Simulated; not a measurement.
# O3PbTi, revPBE0: a self-consistent calculation at fixed positions

Program: an electronic-structure code (development build), plane waves with its own PAW datasets. The cell is strained, with displaced atoms. It was generated, and needn't be a real material.

## Input

Lengths are in Å, energies in eV and positions fractional. Keys for the starting density, mixing and convergence are left out.

```yaml
crystal:
  lattice:
    - [3.79900817, 0.00494804, -0.00694174]
    - [0.00494804, 3.85502211, 0.01168287]
    - [-0.00735231, 0.01237387, 4.05632895]
  atoms:
    - { symbol: O, position: [0.50704626, 0.98719407, 0.61930213], spin: 0.0 }
    - { symbol: O, position: [0.99788376, 0.5018708, 0.60248931], spin: 0.0 }
    - { symbol: O, position: [0.49610208, 0.50419375, 0.13336156], spin: 0.0 }
    - { symbol: Pb, position: [0.99887746, 0.00742026, 0.98943964], spin: 0.0 }
    - { symbol: Ti, position: [0.50287425, 0.48753438, 0.52336928], spin: 1.0 }
kpoints:
  mp_grid: { grid: [3, 3, 3], shift: [0, 0, 0] }
magnetization:
  spin_polarized: true
scf:
  occupations: { method: fermi_dirac, width: 0.0532 }
hamiltonian:
  pseudopotentials: { kind: paw }
  xc: revpbe0
basis:
  ecutwfc: 420
```

## Result

The hybrid ran on the mesh above. Its free energy and density were then corrected to a 5×5×5 mesh, by adding the change that a revPBE run showed between the two meshes.

- Free energy: -16124.9739 eV per cell, -3224.9948 eV per atom (its zero depends on the PAW datasets)
- Valence electrons: 44
- k-points at the start of the run: 14
- Spin: collinear, with every site's spin moment under 0.01 μB

Electrons near each atom are the smooth valence density's integral over a sphere (radii in Å: O 0.95, Pb 1.40, Ti 1.40). The spheres may overlap, only waves up to 11 Å⁻¹ are summed, and the values aren't ionic charges.

| Atom | Electrons |
|---|---|
| O 1 | 5.80 |
| O 2 | 5.82 |
| O 3 | 5.93 |
| Pb 4 | 11.88 |
| Ti 5 | 12.93 |

Long-wave Fourier components of the smooth valence density, as the integral over the cell of the density times exp(-iG·r), in electrons:

| h k l | d, Å | Re | Im |
|---|---|---|---|
| 0 0 1 | 4.056 | -3.63 | 4.65 |
| 0 1 0 | 3.855 | -4.32 | -0.48 |
| 1 0 0 | 3.799 | -4.30 | 0.39 |
| 0 1 1 | 2.803 | 11.0 | 2.99 |
| 0 1 -1 | 2.786 | 11.1 | -3.01 |
| 1 0 -1 | 2.778 | 10.6 | -2.62 |
| 1 0 1 | 2.768 | 10.1 | 1.95 |
| 1 1 0 | 2.709 | 9.01 | -0.04 |
| 1 -1 0 | 2.702 | 8.99 | 0.35 |
| 1 -1 -1 | 2.256 | 7.69 | 6.81 |
| 1 1 1 | 2.255 | 7.69 | -6.59 |
| 1 1 -1 | 2.251 | 7.56 | 5.69 |
| 1 -1 1 | 2.242 | 7.51 | -5.42 |
| 0 0 2 | 2.028 | 9.69 | -10.1 |

This state isn't known to be the ground state. A hybrid can settle in a wrong state on a partly filled d or f shell, so these values are doubtful.
